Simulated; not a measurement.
# Be3Mn3Cr3, r2SCAN: a self-consistent calculation at fixed positions

Program: an electronic-structure code (development build), plane waves with its own PAW datasets. The cell is a known structure type with other elements put in, at an estimated volume. It was generated, and needn't be a real material.

## Input

Lengths are in Å, energies in eV and positions fractional. Keys for the starting density, mixing and convergence are left out.

```yaml
crystal:
  lattice:
    - [5.872536, 0.0, 0.0]
    - [-2.936268, 5.085766, 0.0]
    - [0.0, 0.0, 3.252045]
  atoms:
    - { symbol: Be, position: [0.589, 0.0, 0.5] }
    - { symbol: Be, position: [0.411, 0.411, 0.5] }
    - { symbol: Be, position: [0.0, 0.589, 0.5] }
    - { symbol: Mn, position: [0.242, 0.0, 0.0] }
    - { symbol: Mn, position: [0.758, 0.758, 0.0] }
    - { symbol: Mn, position: [0.0, 0.242, 0.0] }
    - { symbol: Cr, position: [0.3333, 0.6667, 0.0] }
    - { symbol: Cr, position: [0.6667, 0.3333, 0.0] }
    - { symbol: Cr, position: [0.0, 0.0, 0.5] }
kpoints:
  mp_grid: { grid: [4, 4, 6], shift: [0.0, 0.0, 0.0] }
magnetization:
  spin_polarized: false
scf:
  occupations: { method: fermi_dirac }
  lower_state_search: "off"
hamiltonian:
  pseudopotentials: { kind: paw }
  xc: r2scan
basis:
  ecutwfc: 500
```

## Result

- Free energy: -22132.8425 eV per cell, -2459.2047 eV per atom (its zero depends on the PAW datasets)
- Energy extrapolated to zero smearing: -22132.6825 eV per cell
- Valence electrons: 93
- k-points at the start of the run: 28
- Spin: not polarised

Electrons near each atom are the smooth valence density's integral over a sphere (radii in Å: Be 1.31, Mn 1.40, Cr 1.40). The spheres may overlap, only waves up to 11 Å⁻¹ are summed, and the values aren't ionic charges.

| Atom | Electrons |
|---|---|
| Be 1 | 2.11 |
| Be 2 | 2.11 |
| Be 3 | 2.11 |
| Mn 4 | 15.46 |
| Mn 5 | 15.46 |
| Mn 6 | 15.46 |
| Cr 7 | 13.88 |
| Cr 8 | 13.88 |
| Cr 9 | 15.00 |

Long-wave Fourier components of the smooth valence density, as its integral over the cell times exp(-iG·r), in electrons:

| h k l | d, Å | Re | Im |
|---|---|---|---|
| 0 1 0 | 5.086 | 13.5 | 0.00 |
| 1 0 0 | 5.086 | 13.5 | 0.00 |
| 1 -1 0 | 5.086 | 13.4 | 0.00 |
| 0 0 1 | 3.252 | 40.6 | 0.00 |
| 1 1 0 | 2.936 | 17.9 | -18.5 |
| 1 -2 0 | 2.936 | 17.9 | -18.5 |
| 2 -1 0 | 2.936 | 17.9 | 18.5 |
| 0 1 1 | 2.740 | -6.54 | 0.00 |
| 0 1 -1 | 2.740 | -6.54 | 0.00 |
| 1 0 1 | 2.740 | -6.54 | 0.00 |
| 1 0 -1 | 2.740 | -6.54 | 0.00 |
| 1 -1 1 | 2.740 | -6.55 | 0.00 |
| 1 -1 -1 | 2.740 | -6.55 | 0.00 |
| 0 2 0 | 2.543 | -8.45 | 0.00 |

This state isn't known to be the ground state.
